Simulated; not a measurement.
# Fe2S2, a composed functional: a self-consistent calculation at fixed positions

Program: an electronic-structure code (development build), plane waves with its own PAW datasets. The cell is a known structure type with other elements put in, at an estimated volume. It was generated, and needn't be a real material.

## Input

Lengths are in Å, energies in eV and positions fractional. Keys for the starting density, mixing and convergence are left out.

```yaml
crystal:
  lattice:
    - [3.294582, 0.0, 0.0]
    - [-1.647291, 2.853195, 0.0]
    - [0.0, 0.0, 5.758589]
  atoms:
    - { symbol: Fe, position: [0.0, 0.0, 0.0], spin: 4.0 }
    - { symbol: Fe, position: [0.0, 0.0, 0.5], spin: -4.0 }
    - { symbol: S, position: [0.3333, 0.6667, 0.25] }
    - { symbol: S, position: [0.6666, 0.3333, 0.75] }
kpoints:
  mp_grid: { grid: [6, 6, 3], shift: [0.0, 0.0, 0.0] }
magnetization:
  spin_polarized: true
scf:
  occupations: { method: tetrahedron }
hamiltonian:
  pseudopotentials: { kind: paw }
  xc: { exchange: { b88: 0.33, rpbe: 0.67 }, correlation: lda }
basis:
  ecutwfc: 420
```

## Result

- Free energy: -10872.4167 eV per cell, -2718.1042 eV per atom (its zero depends on the PAW datasets)
- Valence electrons: 44
- k-points at the start of the run: 34
- Spin: collinear
- Total spin moment of the cell: about 0.0 μB

Electrons near each atom are the smooth valence density's integral over a sphere (radii in Å: Fe 1.40, S 1.32). The spheres may overlap, only waves up to 11 Å⁻¹ are summed, and the values aren't ionic charges. The spin moments are the program's own, from other spheres that don't overlap.

| Atom | Electrons | Spin moment, μB |
|---|---|---|
| Fe 1 | 15.80 | 2.56 |
| Fe 2 | 15.80 | -2.56 |
| S 3 | 5.69 | 0.00 |
| S 4 | 5.69 | 0.00 |

Long-wave Fourier components of the smooth valence density, as its integral over the cell times exp(-iG·r), in electrons:

| h k l | d, Å | Re | Im |
|---|---|---|---|
| 0 0 2 | 2.879 | 17.4 | 0.00 |
| 0 1 0 | 2.853 | 19.8 | 0.00 |
| 1 0 0 | 2.853 | 19.8 | 0.00 |
| 1 -1 0 | 2.853 | 19.8 | 0.00 |
| 0 1 1 | 2.557 | 3.36 | 0.00 |
| 0 1 -1 | 2.557 | -3.36 | 0.00 |
| 1 0 1 | 2.557 | -3.36 | 0.00 |
| 1 0 -1 | 2.557 | 3.36 | 0.00 |
| 1 -1 1 | 2.557 | 3.36 | 0.00 |
| 1 -1 -1 | 2.557 | -3.36 | 0.00 |
| 0 1 2 | 2.027 | 18.0 | 0.00 |
| 0 1 -2 | 2.027 | 18.0 | 0.00 |
| 1 0 2 | 2.027 | 18.0 | 0.00 |
| 1 0 -2 | 2.027 | 18.0 | 0.00 |

This state isn't known to be the ground state.
